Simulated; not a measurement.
# Se8Si2Sc3C, r2SCAN: a self-consistent calculation at fixed positions

Program: an electronic-structure code (development build), plane waves with its own PAW datasets. The cell is a known structure type with other elements put in, then strained and with its atoms displaced. It was generated, and needn't be a real material.

## Input

Lengths are in Å, energies in eV and positions fractional. Keys for the starting density, mixing and convergence are left out.

```yaml
crystal:
  lattice:
    - [7.899183, -0.005885, -0.00161]
    - [-3.954688, 6.839475, 0.000741]
    - [-0.001298, -5.9e-05, 6.363553]
  atoms:
    - { symbol: Se, position: [0.333874, 0.671567, 0.769356] }
    - { symbol: Se, position: [0.669775, 0.327227, 0.239857] }
    - { symbol: Se, position: [0.655663, 0.816981, 0.232288] }
    - { symbol: Se, position: [0.178481, 0.824398, 0.234045] }
    - { symbol: Se, position: [0.156152, 0.339492, 0.223224] }
    - { symbol: Se, position: [0.820773, 0.654542, 0.763277] }
    - { symbol: Se, position: [0.824673, 0.174729, 0.769034] }
    - { symbol: Se, position: [0.350845, 0.169832, 0.767065] }
    - { symbol: Si, position: [0.343482, 0.673923, 0.390566] }
    - { symbol: Si, position: [0.660857, 0.322097, 0.605495] }
    - { symbol: Sc, position: [0.501246, 0.001119, 0.998627] }
    - { symbol: Sc, position: [0.988698, 0.490622, 0.000371] }
    - { symbol: Sc, position: [0.498498, 0.496639, 0.995644] }
    - { symbol: C, position: [0.003474, 0.000707, 0.493721] }
kpoints:
  mp_grid: { grid: [3, 3, 3], shift: [0.5, 0.5, 0.5] }
magnetization:
  spin_polarized: false
scf:
  occupations: { method: cold, width: 0.066 }
  lower_state_search: "off"
hamiltonian:
  pseudopotentials: { kind: paw }
  xc: r2scan
basis:
  ecutwfc: 500
```

## Result

- Free energy: -51784.7861 eV per cell, -3698.9133 eV per atom (its zero depends on the PAW datasets)
- Energy extrapolated to zero smearing: -51784.7838 eV per cell
- Valence electrons: 173
- k-points at the start of the run: 14
- Spin: not polarised

Electrons near each atom are the smooth valence density's integral over a sphere (radii in Å: Se 1.40, Si 1.40, Sc 1.40, C 1.06). The spheres may overlap, only waves up to 11 Å⁻¹ are summed, and the values aren't ionic charges.

| Atom | Electrons |
|---|---|
| Se 1 | 15.16 |
| Se 2 | 15.21 |
| Se 3 | 15.08 |
| Se 4 | 15.08 |
| Se 5 | 15.04 |
| Se 6 | 15.03 |
| Se 7 | 15.12 |
| Se 8 | 15.12 |
| Si 9 | 3.26 |
| Si 10 | 3.35 |
| Sc 11 | 9.57 |
| Sc 12 | 9.57 |
| Sc 13 | 9.52 |
| C 14 | 2.92 |

Long-wave Fourier components of the smooth valence density, as its integral over the cell times exp(-iG·r), in electrons:

| h k l | d, Å | Re | Im |
|---|---|---|---|
| 1 -1 0 | 6.844 | -15.1 | 0.13 |
| 0 1 0 | 6.837 | -12.2 | -0.64 |
| 1 0 0 | 6.835 | -13.1 | 2.05 |
| 0 0 1 | 6.364 | 32.7 | 0.18 |
| 1 -1 -1 | 4.661 | -15.6 | 1.23 |
| 1 -1 1 | 4.660 | -4.43 | 2.37 |
| 1 0 -1 | 4.658 | -5.25 | 1.84 |
| 0 1 -1 | 4.658 | -14.6 | -1.37 |
| 0 1 1 | 4.658 | -5.98 | -0.82 |
| 1 0 1 | 4.657 | -13.9 | -3.10 |
| 1 -2 0 | 3.950 | -1.05 | -3.93 |
| 2 -1 0 | 3.950 | -0.91 | 4.20 |
| 1 1 0 | 3.945 | -0.89 | -3.95 |
| 2 -2 0 | 3.422 | -21.4 | 0.57 |

This state isn't known to be the ground state.
